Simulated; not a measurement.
# S4Ba2, a composed functional: a self-consistent calculation at fixed positions

Program: an electronic-structure code (development build), plane waves with its own PAW datasets. The cell is a known structure type with other elements put in, then strained and with its atoms displaced. It was generated, and needn't be a real material.

## Input

Lengths are in Å, energies in eV and positions fractional. Keys for the starting density, mixing and convergence are left out.

```yaml
crystal:
  lattice:
    - [4.238924, -0.01603, -0.068042]
    - [-0.01603, 4.152792, 0.021262]
    - [-0.139024, 0.043443, 8.534506]
  atoms:
    - { symbol: S, position: [0.005952, 0.016009, 0.981069] }
    - { symbol: S, position: [0.505133, 0.504988, 0.001928] }
    - { symbol: S, position: [0.518823, 0.970818, 0.63709] }
    - { symbol: S, position: [0.997005, 0.489425, 0.371011] }
    - { symbol: Ba, position: [0.467745, 0.004862, 0.285371] }
    - { symbol: Ba, position: [0.973892, 0.48921, 0.725973] }
kpoints:
  mp_grid: { grid: [4, 4, 2], shift: [0.5, 0.0, 0.5] }
magnetization:
  spin_polarized: false
scf:
  occupations: { method: fermi_dirac }
  lower_state_search: "off"
hamiltonian:
  pseudopotentials: { kind: paw }
  xc:
    exchange: { pbe: { weight: 1.0, kappa: 0.839, mu: 0.2337 } }
    correlation: lda
basis:
  ecutwfc: 420
```

## Result

- Free energy: -15749.6790 eV per cell, -2624.9465 eV per atom (its zero depends on the PAW datasets)
- Energy extrapolated to zero smearing: -15749.5573 eV per cell
- Valence electrons: 44
- k-points at the start of the run: 16
- Spin: not polarised

Electrons near each atom are the smooth valence density's integral over a sphere (radii in Å: S 1.32, Ba 1.40). The spheres may overlap, only waves up to 11 Å⁻¹ are summed, and the values aren't ionic charges.

| Atom | Electrons |
|---|---|
| S 1 | 5.08 |
| S 2 | 5.06 |
| S 3 | 5.30 |
| S 4 | 5.31 |
| Ba 5 | 7.45 |
| Ba 6 | 7.49 |

Long-wave Fourier components of the smooth valence density, as its integral over the cell times exp(-iG·r), in electrons:

| h k l | d, Å | Re | Im |
|---|---|---|---|
| 0 0 1 | 8.531 | 0.27 | 0.89 |
| 0 0 2 | 4.265 | -3.47 | 1.63 |
| 1 0 0 | 4.237 | 0.10 | 0.33 |
| 0 1 0 | 4.152 | -0.10 | -0.34 |
| 1 0 -1 | 3.845 | 2.22 | -4.87 |
| 0 1 1 | 3.748 | -0.67 | -4.11 |
| 1 0 1 | 3.747 | -1.86 | 4.17 |
| 0 1 -1 | 3.719 | 0.25 | 3.21 |
| 1 0 -2 | 3.056 | -0.79 | -3.64 |
| 0 1 2 | 2.990 | 0.55 | -2.05 |
| 1 -1 0 | 2.977 | -6.70 | -0.01 |
| 0 1 -2 | 2.961 | -0.87 | 2.16 |
| 1 0 2 | 2.959 | 0.73 | 3.51 |
| 1 1 0 | 2.955 | -6.69 | -2.27 |

This state isn't known to be the ground state.
